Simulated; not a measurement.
# ClAg, PBE: a self-consistent calculation at fixed positions

Program: an electronic-structure code (development build), plane waves with its own PAW datasets. The cell is a known structure type with other elements put in, then strained and with its atoms displaced. It was generated, and needn't be a real material.

## Input

Lengths are in Å, energies in eV and positions fractional. Keys for the starting density, mixing and convergence are left out.

```yaml
crystal:
  lattice:
    - [-0.009429, 2.739729, 2.722194]
    - [2.727846, -0.003947, 2.716712]
    - [2.730639, 2.73704, -0.00674]
  atoms:
    - { symbol: Cl, position: [0.547322, 0.46734, 0.484005] }
    - { symbol: Ag, position: [0.024082, 0.000379, 0.98949] }
kpoints:
  mp_grid: { grid: [6, 6, 6], shift: [0.5, 0.0, 0.0] }
magnetization:
  spin_polarized: false
scf:
  occupations: { method: fermi_dirac }
  lower_state_search: "off"
hamiltonian:
  pseudopotentials: { kind: paw }
  xc: pbe
basis:
  ecutwfc: 420
```

## Result

- Free energy: -8670.8473 eV per cell, -4335.4237 eV per atom (its zero depends on the PAW datasets)
- Energy extrapolated to zero smearing: -8670.8473 eV per cell
- Valence electrons: 26
- k-points at the start of the run: 108
- Spin: not polarised

Electrons near each atom are the smooth valence density's integral over a sphere (radii in Å: Cl 1.28, Ag 1.40). The spheres may overlap, only waves up to 11 Å⁻¹ are summed, and the values aren't ionic charges.

| Atom | Electrons |
|---|---|
| Cl 1 | 6.23 |
| Ag 2 | 17.90 |

Long-wave Fourier components of the smooth valence density, as its integral over the cell times exp(-iG·r), in electrons:

| h k l | d, Å | Re | Im |
|---|---|---|---|
| 1 0 0 | 3.162 | 9.39 | -0.88 |
| 0 0 1 | 3.158 | 9.36 | 0.49 |
| 0 1 0 | 3.153 | 9.44 | -0.80 |
| 1 1 1 | 3.147 | 9.31 | -1.18 |
| 1 0 1 | 2.740 | 14.8 | -1.60 |
| 0 1 1 | 2.734 | 14.7 | 1.65 |
| 1 1 0 | 2.723 | 14.6 | -2.08 |
| 1 -1 0 | 1.938 | 9.08 | -1.79 |
| 1 0 -1 | 1.934 | 9.01 | -2.21 |
| 1 1 2 | 1.933 | 9.28 | -0.04 |
| 0 1 -1 | 1.932 | 9.25 | -0.42 |
| 2 1 1 | 1.931 | 8.99 | -2.25 |
| 1 2 1 | 1.925 | 9.15 | -0.47 |
| 2 0 1 | 1.653 | 5.57 | -1.20 |

This state isn't known to be the ground state.
